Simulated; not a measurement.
# B4Mo2, r2SCAN: a self-consistent calculation at fixed positions

Program: an electronic-structure code (development build), plane waves with its own PAW datasets. The cell is strained, with displaced atoms. It was generated, and needn't be a real material.

## Input

Lengths are in Å, energies in eV and positions fractional. Keys for the starting density, mixing and convergence are left out.

```yaml
crystal:
  lattice:
    - [4.433651, 2.4207, -0.234597]
    - [-1.593805, 2.621482, -0.031883]
    - [-0.10702, -0.100661, 3.075422]
  atoms:
    - { symbol: B, position: [0.151356, 0.470778, 0.496345] }
    - { symbol: B, position: [0.66183, 0.998229, 0.510002] }
    - { symbol: B, position: [0.316372, 0.002763, 0.487985] }
    - { symbol: B, position: [0.817681, 0.503433, 0.498273] }
    - { symbol: Mo, position: [0.997032, 0.986279, 0.983615] }
    - { symbol: Mo, position: [0.513279, 0.502998, 0.00257] }
kpoints:
  mp_grid: { grid: [4, 6, 6], shift: [0.0, 0.5, 0.0] }
magnetization:
  spin_polarized: false
scf:
  occupations: { method: fermi_dirac, width: 0.0983 }
  lower_state_search: "off"
hamiltonian:
  pseudopotentials: { kind: paw }
  xc: r2scan
basis:
  ecutwfc: 500
```

## Result

- Free energy: -10561.6143 eV per cell, -1760.2691 eV per atom (its zero depends on the PAW datasets)
- Energy extrapolated to zero smearing: -10561.5807 eV per cell
- Valence electrons: 40
- k-points at the start of the run: 72
- Spin: not polarised

Electrons near each atom are the smooth valence density's integral over a sphere (radii in Å: B 1.15, Mo 1.40). The spheres may overlap, only waves up to 11 Å⁻¹ are summed, and the values aren't ionic charges.

| Atom | Electrons |
|---|---|
| B 1 | 3.73 |
| B 2 | 3.82 |
| B 3 | 3.70 |
| B 4 | 3.91 |
| Mo 5 | 13.52 |
| Mo 6 | 13.46 |

Long-wave Fourier components of the smooth valence density, as the integral over the cell of the density times exp(-iG·r), in electrons:

| h k l | d, Å | Re | Im |
|---|---|---|---|
| 1 0 0 | 5.029 | 0.18 | 1.23 |
| 0 0 1 | 3.065 | 9.96 | 0.62 |
| 0 1 0 | 3.064 | -0.01 | 0.58 |
| 1 0 -1 | 2.733 | 0.07 | -0.15 |
| 1 -1 0 | 2.674 | 11.5 | -1.03 |
| 1 1 0 | 2.562 | 10.5 | -0.33 |
| 1 0 1 | 2.515 | -0.23 | 1.35 |
| 2 0 0 | 2.515 | 10.2 | -1.23 |
| 0 1 -1 | 2.194 | 0.02 | 0.05 |
| 0 1 1 | 2.141 | -0.09 | 1.27 |
| 1 -1 -1 | 2.044 | 10.1 | -0.94 |
| 2 0 -1 | 2.040 | 10.2 | -0.79 |
| 1 1 -1 | 2.035 | 10.4 | -0.21 |
| 2 -1 0 | 1.991 | 0.07 | 0.40 |

This state isn't known to be the ground state.
